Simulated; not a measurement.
# Ga2O6La2, PBE: a self-consistent calculation at fixed positions

Program: an electronic-structure code (development build), plane waves with its own PAW datasets. The cell matches entry 1521187 of the Crystallography Open Database, at 1.022 times its volume per atom.

## Input

Lengths are in Å, energies in eV and positions fractional. Keys for the starting density, mixing and convergence are left out.

```yaml
crystal:
  lattice:
    - [2.791735, 1.611811, 4.510372]
    - [-2.791735, 1.611811, 4.510372]
    - [0.0, -3.223613, 4.510372]
  atoms:
    - { symbol: Ga, position: [0.0, 0.0, 0.0] }
    - { symbol: Ga, position: [0.5, 0.5, 0.5] }
    - { symbol: O, position: [0.8048, 0.6952, 0.25] }
    - { symbol: O, position: [0.25, 0.8048, 0.6952] }
    - { symbol: O, position: [0.6952, 0.25, 0.8048] }
    - { symbol: O, position: [0.1952, 0.3048, 0.75] }
    - { symbol: O, position: [0.75, 0.1952, 0.3048] }
    - { symbol: O, position: [0.3048, 0.75, 0.1952] }
    - { symbol: La, position: [0.25, 0.25, 0.25] }
    - { symbol: La, position: [0.75, 0.75, 0.75] }
kpoints:
  mp_grid: { grid: [4, 4, 4], shift: [0.5, 0.5, 0.5] }
magnetization:
  spin_polarized: false
scf:
  occupations: { method: cold, width: 0.1835 }
  lower_state_search: "off"
hamiltonian:
  pseudopotentials: { kind: paw }
  xc: pbe
basis:
  ecutwfc: 420
```

## Result

- Free energy: -23482.3938 eV per cell, -2348.2394 eV per atom (its zero depends on the PAW datasets)
- Energy extrapolated to zero smearing: -23482.3938 eV per cell
- Valence electrons: 84
- k-points at the start of the run: 10
- Spin: not polarised

Electrons near each atom are the smooth valence density's integral over a sphere (radii in Å: Ga 1.40, O 0.95, La 1.40). The spheres may overlap, only waves up to 11 Å⁻¹ are summed, and the values aren't ionic charges.

| Atom | Electrons |
|---|---|
| Ga 1 | 12.91 |
| Ga 2 | 12.91 |
| O 3 | 5.72 |
| O 4 | 5.72 |
| O 5 | 5.72 |
| O 6 | 5.72 |
| O 7 | 5.72 |
| O 8 | 5.72 |
| La 9 | 8.13 |
| La 10 | 8.13 |

Long-wave Fourier components of the smooth valence density, as its integral over the cell times exp(-iG·r), in electrons:

| h k l | d, Å | Re | Im |
|---|---|---|---|
| 1 1 0 | 3.934 | 17.8 | 0.00 |
| 0 1 1 | 3.934 | 17.8 | 0.00 |
| 1 0 1 | 3.934 | 17.8 | 0.00 |
| 0 1 -1 | 2.792 | 14.7 | 0.00 |
| 1 0 -1 | 2.792 | 14.7 | 0.00 |
| 1 -1 0 | 2.792 | 14.7 | 0.00 |
| 1 1 2 | 2.772 | 16.6 | 0.00 |
| 1 2 1 | 2.772 | 16.6 | 0.00 |
| 2 1 1 | 2.772 | 16.6 | 0.00 |
| 0 1 2 | 2.374 | 9.87 | 0.00 |
| 0 2 1 | 2.374 | -9.87 | 0.00 |
| 1 0 2 | 2.374 | -9.87 | 0.00 |
| 1 2 0 | 2.374 | 9.87 | 0.00 |
| 2 0 1 | 2.374 | 9.87 | 0.00 |

This state isn't known to be the ground state.
